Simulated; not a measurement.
# TiAl11As12, PBE: a self-consistent calculation at fixed positions

Program: an electronic-structure code (development build), plane waves with its own PAW datasets. The cell is a crystal's, with a point defect. It was generated, and needn't be a real material.

## Input

Lengths are in Å, energies in eV and positions fractional. Keys for the starting density, mixing and convergence are left out.

```yaml
crystal:
  lattice:
    - [0.0, 5.66956981, 5.66956981]
    - [5.66956981, 0.0, 5.66956981]
    - [8.50435472, 8.50435472, 0.0]
  atoms:
    - { symbol: Ti, position: [0.0, 0.0, 0.0], spin: 1.0 }
    - { symbol: Al, position: [0.0, 0.0, 0.333333333] }
    - { symbol: Al, position: [0.0, 0.0, 0.666666667] }
    - { symbol: Al, position: [0.0, 0.5, 0.0] }
    - { symbol: Al, position: [0.0, 0.5, 0.333333333] }
    - { symbol: Al, position: [0.0, 0.5, 0.666666667] }
    - { symbol: Al, position: [0.5, 0.0, 0.0] }
    - { symbol: Al, position: [0.5, 0.0, 0.333333333] }
    - { symbol: Al, position: [0.5, 0.0, 0.666666667] }
    - { symbol: Al, position: [0.5, 0.5, 0.0] }
    - { symbol: Al, position: [0.5, 0.5, 0.333333333] }
    - { symbol: Al, position: [0.5, 0.5, 0.666666667] }
    - { symbol: As, position: [0.125, 0.125, 0.083333333] }
    - { symbol: As, position: [0.125, 0.125, 0.416666667] }
    - { symbol: As, position: [0.125, 0.125, 0.75] }
    - { symbol: As, position: [0.125, 0.625, 0.083333333] }
    - { symbol: As, position: [0.125, 0.625, 0.416666667] }
    - { symbol: As, position: [0.125, 0.625, 0.75] }
    - { symbol: As, position: [0.625, 0.125, 0.083333333] }
    - { symbol: As, position: [0.625, 0.125, 0.416666667] }
    - { symbol: As, position: [0.625, 0.125, 0.75] }
    - { symbol: As, position: [0.625, 0.625, 0.083333333] }
    - { symbol: As, position: [0.625, 0.625, 0.416666667] }
    - { symbol: As, position: [0.625, 0.625, 0.75] }
kpoints:
  mp_grid: { grid: [3, 3, 2], shift: [0.0, 0.0, 0.5] }
magnetization:
  spin_polarized: true
scf:
  occupations: { method: fermi_dirac, width: 0.0341 }
hamiltonian:
  pseudopotentials: { kind: paw }
  xc: pbe
basis:
  ecutwfc: 420
```

## Result

- Free energy: -66696.3733 eV per cell, -2779.0156 eV per atom (its zero depends on the PAW datasets)
- Energy extrapolated to zero smearing: -66696.3656 eV per cell
- Valence electrons: 225
- k-points at the start of the run: 6
- Spin: collinear

Electrons near each atom are the smooth valence density's integral over a sphere (radii in Å: Ti 1.40, Al 1.40, As 1.40). The spheres may overlap, only waves up to 11 Å⁻¹ are summed, and the values aren't ionic charges. The spin moments are the program's own, from other spheres that don't overlap.

| Atom | Electrons | Spin moment, μB |
|---|---|---|
| Ti 1 | 11.02 | 0.68 |
| Al 2 | 2.21 | 0.00 |
| Al 3 | 2.21 | 0.00 |
| Al 4 | 2.21 | 0.01 |
| Al 5 | 2.21 | 0.00 |
| Al 6 | 2.21 | 0.00 |
| Al 7 | 2.21 | 0.01 |
| Al 8 | 2.21 | 0.00 |
| Al 9 | 2.21 | 0.00 |
| Al 10 | 2.21 | 0.01 |
| Al 11 | 2.21 | 0.00 |
| Al 12 | 2.21 | 0.00 |
| As 13 | 14.33 | -0.01 |
| As 14 | 14.30 | 0.00 |
| As 15 | 14.34 | -0.01 |
| As 16 | 14.33 | -0.01 |
| As 17 | 14.30 | 0.00 |
| As 18 | 14.30 | 0.00 |
| As 19 | 14.33 | -0.01 |
| As 20 | 14.30 | 0.00 |
| As 21 | 14.30 | 0.00 |
| As 22 | 14.30 | 0.00 |
| As 23 | 14.30 | 0.00 |
| As 24 | 14.30 | 0.00 |

Long-wave Fourier components of the smooth valence density, as its integral over the cell times exp(-iG·r), in electrons:

| h k l | d, Å | Re | Im |
|---|---|---|---|
| 0 0 1 | 9.820 | 8.76 | -0.01 |
| 1 1 1 | 6.944 | 8.51 | 0.01 |
| 1 0 1 | 6.547 | 8.45 | 0.00 |
| 0 1 1 | 6.547 | 8.45 | 0.00 |
| 0 1 0 | 6.547 | 8.46 | -0.02 |
| 1 0 0 | 6.547 | 8.46 | -0.02 |
| 1 1 2 | 5.670 | 8.29 | 0.02 |
| 1 1 0 | 5.670 | 8.27 | 0.00 |
| 0 0 2 | 4.910 | 8.08 | -0.04 |
| 0 1 2 | 4.763 | 8.01 | -0.01 |
| 1 0 2 | 4.763 | 8.01 | -0.01 |
| 0 1 -1 | 4.763 | 8.03 | -0.01 |
| 1 0 -1 | 4.763 | 8.03 | -0.01 |
| 1 1 3 | 4.009 | 7.69 | -0.01 |

This state isn't known to be the ground state.
